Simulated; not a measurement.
# Ta2O5, a composed functional: a self-consistent calculation at fixed positions

Program: an electronic-structure code (development build), plane waves with its own PAW datasets. The cell is strained, with displaced atoms. It was generated, and needn't be a real material.

## Input

Lengths are in Å, energies in eV and positions fractional. Keys for the starting density, mixing and convergence are left out.

```yaml
crystal:
  lattice:
    - [2.66936851, 2.40100359, 0.0011937]
    - [2.66877183, -2.40034011, 0.0015072]
    - [1.86486189, 0.00060312, -5.68852389]
  atoms:
    - { symbol: Ta, position: [0.22765596, 0.22218265, 0.72067909] }
    - { symbol: Ta, position: [0.79178998, 0.78628419, 0.26010022] }
    - { symbol: O, position: [0.35649817, 0.03862609, 0.05848684] }
    - { symbol: O, position: [0.96630036, 0.63068273, 0.93957164] }
    - { symbol: O, position: [0.76454687, 0.42988048, 0.67682763] }
    - { symbol: O, position: [0.63111849, 0.25418333, 0.30327514] }
    - { symbol: O, position: [0.2213088, 0.79324218, 0.48284249] }
kpoints:
  mp_grid: { grid: [5, 5, 3], shift: [0.5, 0.5, 0.0] }
magnetization:
  spin_polarized: false
scf:
  occupations: { method: fermi_dirac, width: 0.1454 }
  lower_state_search: "off"
hamiltonian:
  pseudopotentials: { kind: paw }
  xc:
    exchange: { pbe: { weight: 1.0, kappa: 0.689, mu: 0.1548 } }
    correlation: pbe
basis:
  ecutwfc: 420
```

## Result

- Free energy: -22485.1002 eV per cell, -3212.1572 eV per atom (its zero depends on the PAW datasets)
- Energy extrapolated to zero smearing: -22485.0853 eV per cell
- Valence electrons: 56
- k-points at the start of the run: 38
- Spin: not polarised

Electrons near each atom are the smooth valence density's integral over a sphere (radii in Å: Ta 1.40, O 0.95). The spheres may overlap, only waves up to 11 Å⁻¹ are summed, and the values aren't ionic charges.

| Atom | Electrons |
|---|---|
| Ta 1 | 11.52 |
| Ta 2 | 11.79 |
| O 3 | 5.67 |
| O 4 | 5.66 |
| O 5 | 5.85 |
| O 6 | 5.91 |
| O 7 | 5.72 |

Long-wave Fourier components of the smooth valence density, as its integral over the cell times exp(-iG·r), in electrons:

| h k l | d, Å | Re | Im |
|---|---|---|---|
| 0 0 1 | 5.689 | -1.86 | -0.99 |
| 1 0 0 | 3.488 | 2.70 | 0.66 |
| 0 1 0 | 3.487 | 1.14 | 0.06 |
| 1 0 1 | 3.305 | 11.8 | 4.93 |
| 0 1 1 | 3.304 | 11.4 | -6.18 |
| 0 0 2 | 2.845 | -6.97 | -1.13 |
| 1 0 -1 | 2.725 | -7.20 | -5.16 |
| 0 1 -1 | 2.725 | -6.21 | 7.12 |
| 1 1 1 | 2.643 | -2.20 | -1.28 |
| 1 1 0 | 2.537 | -7.50 | -0.78 |
| 1 0 2 | 2.479 | -1.48 | -8.01 |
| 0 1 2 | 2.479 | -2.65 | 7.47 |
| 1 -1 0 | 2.401 | -1.85 | -14.5 |
| 1 1 2 | 2.278 | -3.45 | 1.28 |

This state isn't known to be the ground state.
